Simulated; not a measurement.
# Ir3Ga2, a composed functional: a self-consistent calculation at fixed positions

Program: an electronic-structure code (development build), plane waves with its own PAW datasets. The cell is a crystal's, with a point defect. It was generated, and needn't be a real material.

## Input

Lengths are in Å, energies in eV and positions fractional. Keys for the starting density, mixing and convergence are left out.

```yaml
crystal:
  lattice:
    - [5.72323, 0.043348, -0.03818]
    - [-2.824074, 4.854044, 0.023924]
    - [-0.026688, 0.003901, 3.899237]
  atoms:
    - { symbol: Ir, position: [0.568067, 0.03549, 0.445367] }
    - { symbol: Ir, position: [0.458529, 0.46678, 0.508006] }
    - { symbol: Ir, position: [0.973446, 0.478842, 0.51864] }
    - { symbol: Ga, position: [0.350176, 0.647535, 0.957821] }
    - { symbol: Ga, position: [0.67834, 0.344565, 0.001737] }
kpoints:
  mp_grid: { grid: [4, 4, 5], shift: [0.0, 0.5, 0.5] }
magnetization:
  spin_polarized: false
scf:
  occupations: { method: cold, width: 0.1186 }
  lower_state_search: "off"
hamiltonian:
  pseudopotentials: { kind: paw }
  xc: { exchange: rpw86, correlation: none }
basis:
  ecutwfc: 420
```

## Result

- Free energy: -43193.9146 eV per cell, -8638.7829 eV per atom (its zero depends on the PAW datasets)
- Energy extrapolated to zero smearing: -43193.9177 eV per cell
- Valence electrons: 77
- k-points at the start of the run: 40
- Spin: not polarised

Electrons near each atom are the smooth valence density's integral over a sphere (radii in Å: Ir 1.40, Ga 1.40). The spheres may overlap, only waves up to 11 Å⁻¹ are summed, and the values aren't ionic charges.

| Atom | Electrons |
|---|---|
| Ir 1 | 16.00 |
| Ir 2 | 16.01 |
| Ir 3 | 16.04 |
| Ga 4 | 12.41 |
| Ga 5 | 12.64 |

Long-wave Fourier components of the smooth valence density, as its integral over the cell times exp(-iG·r), in electrons:

| h k l | d, Å | Re | Im |
|---|---|---|---|
| 1 0 0 | 4.968 | -23.5 | 5.49 |
| 1 -1 0 | 4.903 | -22.1 | 4.00 |
| 0 1 0 | 4.875 | -26.3 | -7.98 |
| 0 0 1 | 3.899 | -15.7 | 0.53 |
| 1 0 -1 | 3.083 | -4.09 | -4.41 |
| 1 -1 -1 | 3.071 | 3.72 | -3.64 |
| 1 0 1 | 3.051 | 2.66 | 0.49 |
| 0 1 1 | 3.048 | -2.41 | -1.45 |
| 0 1 -1 | 3.042 | 2.59 | 11.4 |
| 1 -1 1 | 3.033 | 0.24 | 0.46 |
| 2 -1 0 | 2.861 | 6.53 | -14.0 |
| 1 1 0 | 2.845 | 9.43 | 5.93 |
| 1 -2 0 | 2.808 | 7.69 | -2.28 |
| 2 0 0 | 2.484 | 12.3 | 1.99 |

This state isn't known to be the ground state.
